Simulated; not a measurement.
# Ag2I4, r2SCAN: a self-consistent calculation at fixed positions

Program: an electronic-structure code (development build), plane waves with its own PAW datasets. The cell is a known structure type with other elements put in, at an estimated volume. It was generated, and needn't be a real material.

## Input

Lengths are in Å, energies in eV and positions fractional. Keys for the starting density, mixing and convergence are left out.

```yaml
crystal:
  lattice:
    - [2.320997, 3.632466, 0.0]
    - [2.320997, -3.632466, 0.0]
    - [0.0, 0.0, -13.673171]
  atoms:
    - { symbol: Ag, position: [0.6586, 0.3414, 0.0039] }
    - { symbol: Ag, position: [0.3414, 0.6586, 0.5039] }
    - { symbol: I, position: [0.9106, 0.0894, 0.1368] }
    - { symbol: I, position: [0.0894, 0.9106, 0.6368] }
    - { symbol: I, position: [0.4069, 0.5931, 0.8711] }
    - { symbol: I, position: [0.5931, 0.4069, 0.3711] }
kpoints:
  mp_grid: { grid: [5, 5, 2], shift: [0.5, 0.5, 0.0] }
magnetization:
  spin_polarized: false
scf:
  occupations: { method: fermi_dirac }
  lower_state_search: "off"
hamiltonian:
  pseudopotentials: { kind: paw }
  xc: r2scan
basis:
  ecutwfc: 500
```

## Result

- Free energy: -45320.1272 eV per cell, -7553.3545 eV per atom (its zero depends on the PAW datasets)
- Energy extrapolated to zero smearing: -45320.0050 eV per cell
- Valence electrons: 106
- k-points at the start of the run: 18
- Spin: not polarised

Electrons near each atom are the smooth valence density's integral over a sphere (radii in Å: Ag 1.40, I 1.40). The spheres may overlap, only waves up to 11 Å⁻¹ are summed, and the values aren't ionic charges.

| Atom | Electrons |
|---|---|
| Ag 1 | 18.00 |
| Ag 2 | 18.00 |
| I 3 | 15.05 |
| I 4 | 15.05 |
| I 5 | 15.05 |
| I 6 | 15.05 |

Long-wave Fourier components of the smooth valence density, as its integral over the cell times exp(-iG·r), in electrons:

| h k l | d, Å | Re | Im |
|---|---|---|---|
| 0 0 2 | 6.837 | 28.7 | -1.40 |
| 0 1 0 | 3.912 | -15.7 | 0.00 |
| 1 0 0 | 3.912 | -15.7 | 0.00 |
| 0 1 1 | 3.761 | -19.7 | -23.4 |
| 0 1 -1 | 3.761 | 19.7 | -23.4 |
| 1 0 1 | 3.761 | 19.7 | 23.4 |
| 1 0 -1 | 3.761 | -19.7 | 23.4 |
| 1 -1 0 | 3.632 | 7.61 | 0.00 |
| 1 -1 1 | 3.511 | -0.21 | 2.57 |
| 1 -1 -1 | 3.511 | 0.21 | 2.57 |
| 0 0 4 | 3.418 | -16.5 | 1.68 |
| 0 1 2 | 3.395 | -16.7 | -36.4 |
| 0 1 -2 | 3.395 | -16.7 | 36.4 |
| 1 0 2 | 3.395 | -16.7 | -36.4 |

This state isn't known to be the ground state.
